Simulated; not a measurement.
# Cl2Ba2H2, PBE with spin-orbit coupling: a self-consistent calculation at fixed positions

Program: an electronic-structure code (development build), plane waves with its own PAW datasets. The cell is strained, with displaced atoms. It was generated, and needn't be a real material.

## Input

Lengths are in Å, energies in eV and positions fractional. Keys for the starting density, mixing and convergence are left out.

```yaml
crystal:
  lattice:
    - [4.513827, -0.01417, 0.007515]
    - [-0.01417, 4.472486, 0.003139]
    - [0.012379, 0.005171, 7.398722]
  atoms:
    - { symbol: Cl, position: [0.240703, 0.27544, 0.647469] }
    - { symbol: Cl, position: [0.785567, 0.761896, 0.334758] }
    - { symbol: Ba, position: [0.398799, 0.304283, 0.233811] }
    - { symbol: Ba, position: [0.784147, 0.84291, 0.75644] }
    - { symbol: H, position: [0.759811, 0.254191, 0.0355] }
    - { symbol: H, position: [0.235095, 0.723453, 0.997304] }
kpoints:
  mp_grid: { grid: [4, 4, 3], shift: [0.0, 0.5, 0.5] }
magnetization:
  noncollinear: true
  spin_orbit: true
scf:
  occupations: { method: fermi_dirac }
hamiltonian:
  pseudopotentials: { kind: paw_fr }
  xc: pbe
basis:
  ecutwfc: 420
```

## Result

- Free energy: -14107.7147 eV per cell, -2351.2858 eV per atom (its zero depends on the PAW datasets)
- Energy extrapolated to zero smearing: -14107.7147 eV per cell
- Valence electrons: 36
- k-points at the start of the run: 24
- Spin: spinor wavefunctions, with every site's spin moment under 0.01 μB

Electrons near each atom are the smooth valence density's integral over a sphere (radii in Å: Cl 1.28, Ba 1.40, H 0.66). The spheres may overlap, only waves up to 11 Å⁻¹ are summed, and the values aren't ionic charges.

| Atom | Electrons |
|---|---|
| Cl 1 | 6.25 |
| Cl 2 | 6.27 |
| Ba 3 | 7.40 |
| Ba 4 | 7.33 |
| H 5 | 0.65 |
| H 6 | 0.60 |

Long-wave Fourier components of the smooth valence density, as its integral over the cell times exp(-iG·r), in electrons:

| h k l | d, Å | Re | Im |
|---|---|---|---|
| 0 0 1 | 7.399 | -3.68 | -0.62 |
| 1 0 0 | 4.514 | -1.85 | 2.07 |
| 0 1 0 | 4.472 | 0.62 | -0.61 |
| 1 0 1 | 3.859 | -0.76 | 4.75 |
| 1 0 -1 | 3.848 | -1.05 | -4.01 |
| 0 1 1 | 3.830 | -1.26 | 3.59 |
| 0 1 -1 | 3.825 | 1.31 | -3.39 |
| 0 0 2 | 3.699 | -10.9 | -1.28 |
| 1 -1 0 | 3.187 | 12.6 | -0.37 |
| 1 1 0 | 3.167 | -9.59 | 7.95 |
| 1 -1 1 | 2.929 | -9.08 | 0.01 |
| 1 -1 -1 | 2.926 | -1.00 | -0.47 |
| 1 1 1 | 2.915 | 6.51 | -1.56 |
| 1 1 -1 | 2.908 | 3.81 | 1.17 |

This state isn't known to be the ground state.
